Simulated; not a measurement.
# O, PBE: a self-consistent calculation at fixed positions

Program: an electronic-structure code (development build), plane waves with its own PAW datasets. The system is an isolated atom, molecule or cluster in a periodic box.

## Input

Lengths are in Å, energies in eV and positions fractional. Keys for the starting density, mixing and convergence are left out.

```yaml
crystal:
  lattice:
    - [7.460566, 0.0, 0.0]
    - [0.0, 7.723682, 0.0]
    - [0.0, 0.0, 7.176293]
  atoms:
    - { symbol: O, position: [0.327832, 0.00478, 0.114343] }
kpoints:
  mp_grid: { grid: [1, 1, 1], shift: [0.0, 0.0, 0.0] }
magnetization:
  spin_polarized: false
scf:
  occupations: { method: fermi_dirac }
  lower_state_search: "off"
hamiltonian:
  pseudopotentials: { kind: paw }
  xc: pbe
basis:
  ecutwfc: 420
```

## Result

- Free energy: -560.3379 eV per cell, -560.3379 eV per atom (its zero depends on the PAW datasets)
- Energy extrapolated to zero smearing: -560.1470 eV per cell
- Valence electrons: 6
- k-points at the start of the run: 1
- Spin: not polarised

Electrons near each atom are the smooth valence density's integral over a sphere (radii in Å: O 0.95). The spheres may overlap, only waves up to 11 Å⁻¹ are summed, and the values aren't ionic charges.

| Atom | Electrons |
|---|---|
| O 1 | 5.00 |

Long-wave Fourier components of the smooth valence density, as its integral over the cell times exp(-iG·r), in electrons:

| h k l | d, Å | Re | Im |
|---|---|---|---|
| 0 1 0 | 7.724 | 5.65 | -0.17 |
| 1 0 0 | 7.461 | -2.65 | -4.97 |
| 0 0 1 | 7.176 | 4.22 | -3.69 |
| 1 1 0 | 5.366 | -2.64 | -4.62 |
| 1 -1 0 | 5.366 | -2.36 | -4.77 |
| 0 1 1 | 5.257 | 3.88 | -3.60 |
| 0 1 -1 | 5.257 | 4.09 | 3.36 |
| 1 0 1 | 5.172 | -4.93 | -1.87 |
| 1 0 -1 | 5.172 | 1.20 | -5.13 |
| 1 1 1 | 4.298 | -4.71 | -1.63 |
| 1 1 -1 | 4.298 | 0.99 | -4.89 |
| 1 -1 1 | 4.298 | -4.60 | -1.91 |
| 1 -1 -1 | 4.298 | 1.28 | -4.82 |
| 0 2 0 | 3.862 | 4.77 | -0.29 |

This state isn't known to be the ground state.
